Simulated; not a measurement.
# Mn3Sb, HSE06: a self-consistent calculation at fixed positions

Program: an electronic-structure code (development build), plane waves with its own PAW datasets. The cell is a crystal's, with a point defect. It was generated, and needn't be a real material.

## Input

Lengths are in Å, energies in eV and positions fractional. Keys for the starting density, mixing and convergence are left out.

```yaml
crystal:
  lattice:
    - [3.990045, -0.070125, -0.0346]
    - [-0.070125, 3.935576, -0.059839]
    - [-0.0346, -0.059839, 3.85084]
  atoms:
    - { symbol: Mn, position: [0.992795, 0.513693, 0.507766], spin: 4.5 }
    - { symbol: Mn, position: [0.530144, 0.996651, 0.515851], spin: -4.5 }
    - { symbol: Sb, position: [0.504106, 0.46204, 0.971559] }
    - { symbol: Mn, position: [0.992708, 0.984715, 0.975224], spin: 4.5 }
kpoints:
  mp_grid: { grid: [5, 5, 5], shift: [0, 0, 0] }
magnetization:
  spin_polarized: true
scf:
  occupations: { method: gaussian, width: 0.0751 }
hamiltonian:
  pseudopotentials: { kind: paw }
  xc: hse06
basis:
  ecutwfc: 420
```

## Result

- Free energy: -18182.1418 eV per cell, -4545.5355 eV per atom (its zero depends on the PAW datasets)
- Energy extrapolated to zero smearing: -18182.1403 eV per cell
- Valence electrons: 60
- k-points at the start of the run: 63
- Spin: collinear
- Total spin moment of the cell: about 3.3 μB

Electrons near each atom are the smooth valence density's integral over a sphere (radii in Å: Mn 1.40, Sb 1.40). The spheres may overlap, only waves up to 11 Å⁻¹ are summed, and the values aren't ionic charges. The spin moments are the program's own, from other spheres that don't overlap.

| Atom | Electrons | Spin moment, μB |
|---|---|---|
| Mn 1 | 14.52 | 3.58 |
| Mn 2 | 14.47 | -3.98 |
| Sb 3 | 13.52 | -0.02 |
| Mn 4 | 14.48 | 3.75 |

Long-wave Fourier components of the smooth valence density, as its integral over the cell times exp(-iG·r), in electrons:

| h k l | d, Å | Re | Im |
|---|---|---|---|
| 1 0 0 | 3.988 | 1.46 | 3.65 |
| 0 1 0 | 3.932 | 1.43 | -0.11 |
| 0 0 1 | 3.849 | -1.45 | 5.51 |
| 1 -1 0 | 2.851 | -1.48 | -1.98 |
| 1 0 -1 | 2.795 | 1.57 | -1.24 |
| 0 1 -1 | 2.795 | 1.66 | -2.67 |
| 1 1 0 | 2.751 | -1.65 | 5.21 |
| 1 0 1 | 2.744 | 0.95 | -2.04 |
| 0 1 1 | 2.709 | 1.86 | -1.42 |
| 1 -1 1 | 2.302 | 32.1 | -1.59 |
| 1 -1 -1 | 2.281 | 31.1 | -4.03 |
| 1 1 -1 | 2.276 | 32.2 | -0.38 |
| 1 1 1 | 2.202 | 29.9 | 1.99 |
| 2 0 0 | 1.994 | 27.8 | -1.69 |

This state isn't known to be the ground state.
